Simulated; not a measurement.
# SnLi2Au, PBE: a self-consistent calculation at fixed positions

Program: an electronic-structure code (development build), plane waves with its own PAW datasets. The cell is a crystal's, with a point defect. It was generated, and needn't be a real material.

## Input

Lengths are in Å, energies in eV and positions fractional. Keys for the starting density, mixing and convergence are left out.

```yaml
crystal:
  lattice:
    - [-0.009619, 3.364884, 3.417337]
    - [3.285667, 0.138783, 3.268934]
    - [3.313943, 3.244758, 0.110506]
  atoms:
    - { symbol: Sn, position: [0.009961, 0.971826, 0.02354] }
    - { symbol: Li, position: [0.506091, 0.462028, 0.517552] }
    - { symbol: Au, position: [0.245793, 0.242929, 0.247624] }
    - { symbol: Li, position: [0.751892, 0.748654, 0.756544] }
kpoints:
  mp_grid: { grid: [5, 5, 5], shift: [0.5, 0.5, 0.5] }
magnetization:
  spin_polarized: false
scf:
  occupations: { method: fermi_dirac, width: 0.0792 }
  lower_state_search: "off"
hamiltonian:
  pseudopotentials: { kind: paw }
  xc: pbe
basis:
  ecutwfc: 420
```

## Result

- Free energy: -19584.9243 eV per cell, -4896.2311 eV per atom (its zero depends on the PAW datasets)
- Energy extrapolated to zero smearing: -19584.9144 eV per cell
- Valence electrons: 39
- k-points at the start of the run: 63
- Spin: not polarised

Electrons near each atom are the smooth valence density's integral over a sphere (radii in Å: Sn 1.40, Li 1.40, Au 1.40). The spheres may overlap, only waves up to 11 Å⁻¹ are summed, and the values aren't ionic charges.

| Atom | Electrons |
|---|---|
| Sn 1 | 12.32 |
| Li 2 | 2.71 |
| Au 3 | 17.89 |
| Li 4 | 2.71 |

Long-wave Fourier components of the smooth valence density, as the integral over the cell of the density times exp(-iG·r), in electrons:

| h k l | d, Å | Re | Im |
|---|---|---|---|
| 1 0 0 | 3.888 | 8.12 | -12.5 |
| 1 1 1 | 3.874 | 6.42 | 11.4 |
| 0 0 1 | 3.700 | 7.67 | -12.8 |
| 0 1 0 | 3.658 | 7.90 | -10.4 |
| 0 1 1 | 3.304 | -3.84 | -0.20 |
| 1 1 0 | 3.280 | -3.89 | 0.52 |
| 1 0 1 | 3.228 | -3.97 | -2.51 |
| 2 1 1 | 2.398 | 18.8 | 0.40 |
| 1 0 -1 | 2.342 | 18.4 | 0.81 |
| 1 1 2 | 2.316 | 18.0 | -0.41 |
| 1 2 1 | 2.314 | 17.9 | 2.47 |
| 1 -1 0 | 2.302 | 17.8 | -2.08 |
| 0 1 -1 | 2.215 | 16.8 | 2.73 |
| 2 1 0 | 2.027 | 3.10 | 5.65 |

This state isn't known to be the ground state.
